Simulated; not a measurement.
# Pd2Mn2Ca2, PBE: a self-consistent calculation at fixed positions

Program: an electronic-structure code (development build), plane waves with its own PAW datasets. The cell is a known structure type with other elements put in, at an estimated volume. It was generated, and needn't be a real material.

## Input

Lengths are in Å, energies in eV and positions fractional. Keys for the starting density, mixing and convergence are left out.

```yaml
crystal:
  lattice:
    - [4.158941, 0.0, 0.0]
    - [0.0, 4.158941, 0.0]
    - [0.0, 0.0, 7.104534]
  atoms:
    - { symbol: Pd, position: [0.25, 0.25, 0.7118] }
    - { symbol: Pd, position: [0.75, 0.75, 0.2882] }
    - { symbol: Mn, position: [0.75, 0.25, 0.5] }
    - { symbol: Mn, position: [0.25, 0.75, 0.5] }
    - { symbol: Ca, position: [0.25, 0.25, 0.1636] }
    - { symbol: Ca, position: [0.75, 0.75, 0.8364] }
kpoints:
  mp_grid: { grid: [4, 4, 3], shift: [0.5, 0.5, 0.0] }
magnetization:
  spin_polarized: false
scf:
  occupations: { method: fermi_dirac }
  lower_state_search: "off"
hamiltonian:
  pseudopotentials: { kind: paw }
  xc: pbe
basis:
  ecutwfc: 420
```

## Result

- Free energy: -25375.9442 eV per cell, -4229.3240 eV per atom (its zero depends on the PAW datasets)
- Energy extrapolated to zero smearing: -25375.7376 eV per cell
- Valence electrons: 86
- k-points at the start of the run: 6
- Spin: not polarised

Electrons near each atom are the smooth valence density's integral over a sphere (radii in Å: Pd 1.40, Mn 1.40, Ca 1.40). The spheres may overlap, only waves up to 11 Å⁻¹ are summed, and the values aren't ionic charges.

| Atom | Electrons |
|---|---|
| Pd 1 | 17.39 |
| Pd 2 | 17.39 |
| Mn 3 | 14.37 |
| Mn 4 | 14.37 |
| Ca 5 | 8.48 |
| Ca 6 | 8.48 |

Long-wave Fourier components of the smooth valence density, as its integral over the cell times exp(-iG·r), in electrons:

| h k l | d, Å | Re | Im |
|---|---|---|---|
| 0 0 1 | 7.104 | -26.8 | 0.00 |
| 0 1 1 | 3.589 | 14.6 | 0.00 |
| 0 1 -1 | 3.589 | -14.6 | 0.00 |
| 1 0 1 | 3.589 | 14.6 | 0.00 |
| 1 0 -1 | 3.589 | -14.6 | 0.00 |
| 0 0 2 | 3.552 | -6.58 | 0.00 |
| 1 1 0 | 2.941 | -13.4 | 0.00 |
| 1 -1 0 | 2.941 | 13.4 | 0.00 |
| 1 1 1 | 2.717 | -19.7 | 0.00 |
| 1 1 -1 | 2.717 | -19.7 | 0.00 |
| 1 -1 1 | 2.717 | 19.7 | 0.00 |
| 1 -1 -1 | 2.717 | 19.7 | 0.00 |
| 0 1 2 | 2.701 | -18.8 | 0.00 |
| 0 1 -2 | 2.701 | 18.8 | 0.00 |

This state isn't known to be the ground state.
